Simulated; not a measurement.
# Lu2Sr2Cu2S6, PBEsol: a self-consistent calculation at fixed positions

Program: an electronic-structure code (development build), plane waves with its own PAW datasets. The cell is strained, with displaced atoms. It was generated, and needn't be a real material.

## Input

Lengths are in Å, energies in eV and positions fractional. Keys for the starting density, mixing and convergence are left out.

```yaml
crystal:
  lattice:
    - [4.010596, -0.010105, -0.041022]
    - [2.022027, -6.571716, -0.062151]
    - [0.105104, -0.06444, -10.352326]
  atoms:
    - { symbol: Lu, position: [0.936353, 0.994385, 0.987333] }
    - { symbol: Lu, position: [0.053234, 0.980769, 0.493683] }
    - { symbol: Sr, position: [0.728485, 0.493556, 0.733169] }
    - { symbol: Sr, position: [0.306168, 0.474694, 0.236626] }
    - { symbol: Cu, position: [0.471009, 0.096909, 0.757673] }
    - { symbol: Cu, position: [0.434976, 0.948562, 0.21299] }
    - { symbol: S, position: [0.403517, 0.267766, 0.94072] }
    - { symbol: S, position: [0.655847, 0.757709, 0.441108] }
    - { symbol: S, position: [0.69182, 0.696078, 0.086651] }
    - { symbol: S, position: [0.374487, 0.268939, 0.573539] }
    - { symbol: S, position: [0.117143, 0.87972, 0.767258] }
    - { symbol: S, position: [0.918768, 0.130216, 0.243015] }
kpoints:
  mp_grid: { grid: [5, 3, 2], shift: [0.0, 0.0, 0.0] }
magnetization:
  spin_polarized: false
scf:
  occupations: { method: fermi_dirac }
  lower_state_search: "off"
hamiltonian:
  pseudopotentials: { kind: paw }
  xc: pbesol
basis:
  ecutwfc: 420
```

## Result

- Free energy: -54713.0042 eV per cell, -4559.4170 eV per atom (its zero depends on the PAW datasets)
- Energy extrapolated to zero smearing: -54713.0042 eV per cell
- Valence electrons: 144
- k-points at the start of the run: 16
- Spin: not polarised

Electrons near each atom are the smooth valence density's integral over a sphere (radii in Å: Lu 1.40, Sr 1.40, Cu 1.40, S 1.32). The spheres may overlap, only waves up to 11 Å⁻¹ are summed, and the values aren't ionic charges.

| Atom | Electrons |
|---|---|
| Lu 1 | 22.99 |
| Lu 2 | 22.84 |
| Sr 3 | 7.98 |
| Sr 4 | 8.00 |
| Cu 5 | 18.88 |
| Cu 6 | 18.89 |
| S 7 | 5.45 |
| S 8 | 5.38 |
| S 9 | 5.42 |
| S 10 | 5.40 |
| S 11 | 5.45 |
| S 12 | 5.53 |

Long-wave Fourier components of the smooth valence density, as its integral over the cell times exp(-iG·r), in electrons:

| h k l | d, Å | Re | Im |
|---|---|---|---|
| 0 0 1 | 10.350 | 5.55 | 0.98 |
| 0 1 0 | 6.566 | 65.0 | -3.08 |
| 0 1 1 | 5.576 | 19.4 | -2.17 |
| 0 1 -1 | 5.513 | -12.0 | -1.19 |
| 0 0 2 | 5.175 | -1.40 | -4.70 |
| 0 1 2 | 4.089 | 19.7 | 11.8 |
| 0 1 -2 | 4.040 | 15.5 | 5.36 |
| 1 1 0 | 3.840 | 9.40 | 0.82 |
| 1 0 0 | 3.830 | -0.24 | -6.53 |
| 1 1 1 | 3.628 | -15.1 | 9.77 |
| 1 0 1 | 3.611 | -10.0 | 10.3 |
| 1 1 -1 | 3.574 | 8.59 | 12.3 |
| 1 0 -1 | 3.574 | 2.30 | 12.0 |
| 0 0 3 | 3.450 | -14.6 | -1.03 |

This state isn't known to be the ground state.
